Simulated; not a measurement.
# Ga2Ge2Li2, r2SCAN: a self-consistent calculation at fixed positions

Program: an electronic-structure code (development build), plane waves with its own PAW datasets. The cell matches entry 1534280 of the Crystallography Open Database, at 1.003 times its volume per atom.

## Input

Lengths are in Å, energies in eV and positions fractional. Keys for the starting density, mixing and convergence are left out.

```yaml
crystal:
  lattice:
    - [4.178556, 0.0, 0.0]
    - [-2.089278, 3.61874, 0.0]
    - [0.0, 0.0, 6.788777]
  atoms:
    - { symbol: Ga, position: [0.3333, 0.6667, 0.059] }
    - { symbol: Ga, position: [0.6666, 0.3333, 0.559] }
    - { symbol: Ge, position: [0.3333, 0.6667, 0.444] }
    - { symbol: Ge, position: [0.6666, 0.3333, 0.944] }
    - { symbol: Li, position: [0.0, 0.0, 0.247] }
    - { symbol: Li, position: [0.0, 0.0, 0.747] }
kpoints:
  mp_grid: { grid: [5, 5, 3], shift: [0.0, 0.0, 0.5] }
magnetization:
  spin_polarized: false
scf:
  occupations: { method: methfessel_paxton, width: 0.0117 }
  lower_state_search: "off"
hamiltonian:
  pseudopotentials: { kind: paw }
  xc: r2scan
basis:
  ecutwfc: 500
```

## Result

- Free energy: -16598.4393 eV per cell, -2766.4065 eV per atom (its zero depends on the PAW datasets)
- Energy extrapolated to zero smearing: -16598.4393 eV per cell
- Valence electrons: 60
- k-points at the start of the run: 24
- Spin: not polarised

Electrons near each atom are the smooth valence density's integral over a sphere (radii in Å: Ga 1.40, Ge 1.40, Li 1.40). The spheres may overlap, only waves up to 11 Å⁻¹ are summed, and the values aren't ionic charges.

| Atom | Electrons |
|---|---|
| Ga 1 | 12.24 |
| Ga 2 | 12.24 |
| Ge 3 | 13.16 |
| Ge 4 | 13.16 |
| Li 5 | 2.67 |
| Li 6 | 2.67 |

Long-wave Fourier components of the smooth valence density, as its integral over the cell times exp(-iG·r), in electrons:

| h k l | d, Å | Re | Im |
|---|---|---|---|
| 0 1 0 | 3.619 | -16.7 | 0.00 |
| 1 0 0 | 3.619 | -16.7 | -0.01 |
| 1 -1 0 | 3.619 | -16.7 | -0.01 |
| 0 0 2 | 3.394 | 26.2 | 0.20 |
| 0 1 1 | 3.193 | 11.9 | -1.19 |
| 0 1 -1 | 3.193 | -11.9 | -1.19 |
| 1 0 1 | 3.193 | -11.9 | 1.18 |
| 1 0 -1 | 3.193 | 11.9 | 1.19 |
| 1 -1 1 | 3.193 | 11.9 | -1.18 |
| 1 -1 -1 | 3.193 | -11.9 | -1.19 |
| 0 1 2 | 2.476 | -15.7 | -0.20 |
| 0 1 -2 | 2.476 | -15.7 | 0.20 |
| 1 0 2 | 2.476 | -15.7 | -0.20 |
| 1 0 -2 | 2.476 | -15.7 | 0.19 |

This state isn't known to be the ground state.
